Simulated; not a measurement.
# S2Nd2, PBE: a self-consistent calculation at fixed positions

Program: an electronic-structure code (development build), plane waves with its own PAW datasets. The cell is strained, with displaced atoms. It was generated, and needn't be a real material.

## Input

Lengths are in Å, energies in eV and positions fractional. Keys for the starting density, mixing and convergence are left out.

```yaml
crystal:
  lattice:
    - [-2.798492, 0.010542, 2.764025]
    - [2.879557, -0.039179, 2.84509]
    - [-0.049721, 5.546239, -0.028637]
  atoms:
    - { symbol: S, position: [0.062414, 0.953933, 0.485591] }
    - { symbol: S, position: [0.598869, 0.528515, 0.067153] }
    - { symbol: Nd, position: [0.031524, 0.017949, 0.03938] }
    - { symbol: Nd, position: [0.491265, 0.476372, 0.524793] }
kpoints:
  mp_grid: { grid: [5, 5, 3], shift: [0.0, 0.5, 0.0] }
magnetization:
  spin_polarized: false
scf:
  occupations: { method: fermi_dirac }
  lower_state_search: "off"
hamiltonian:
  pseudopotentials: { kind: paw }
  xc: pbe
basis:
  ecutwfc: 420
```

## Result

- Free energy: -16470.5001 eV per cell, -4117.6250 eV per atom (its zero depends on the PAW datasets)
- Energy extrapolated to zero smearing: -16469.9763 eV per cell
- Valence electrons: 40
- k-points at the start of the run: 38
- Spin: not polarised

Electrons near each atom are the smooth valence density's integral over a sphere (radii in Å: S 1.32, Nd 1.40). The spheres may overlap, only waves up to 11 Å⁻¹ are summed, and the values aren't ionic charges.

| Atom | Electrons |
|---|---|
| S 1 | 5.59 |
| S 2 | 5.55 |
| Nd 3 | 11.72 |
| Nd 4 | 11.69 |

Long-wave Fourier components of the smooth valence density, as its integral over the cell times exp(-iG·r), in electrons:

| h k l | d, Å | Re | Im |
|---|---|---|---|
| 0 0 1 | 5.545 | -0.60 | -3.40 |
| 0 1 0 | 4.047 | -0.05 | -0.51 |
| 1 0 0 | 3.933 | 0.27 | -1.44 |
| 0 1 -1 | 3.300 | 8.26 | 1.83 |
| 0 1 1 | 3.239 | 8.64 | -2.01 |
| 1 0 1 | 3.216 | 9.22 | -0.29 |
| 1 0 -1 | 3.200 | 8.54 | 3.86 |
| 1 -1 0 | 2.838 | 16.2 | -3.65 |
| 1 1 0 | 2.804 | 15.5 | -2.56 |
| 0 0 2 | 2.773 | 14.6 | -5.89 |
| 1 -1 1 | 2.544 | -0.48 | -0.86 |
| 1 1 -1 | 2.512 | 0.20 | -2.35 |
| 1 -1 -1 | 2.509 | 0.46 | 1.80 |
| 1 1 1 | 2.492 | -1.96 | -4.59 |

This state isn't known to be the ground state.
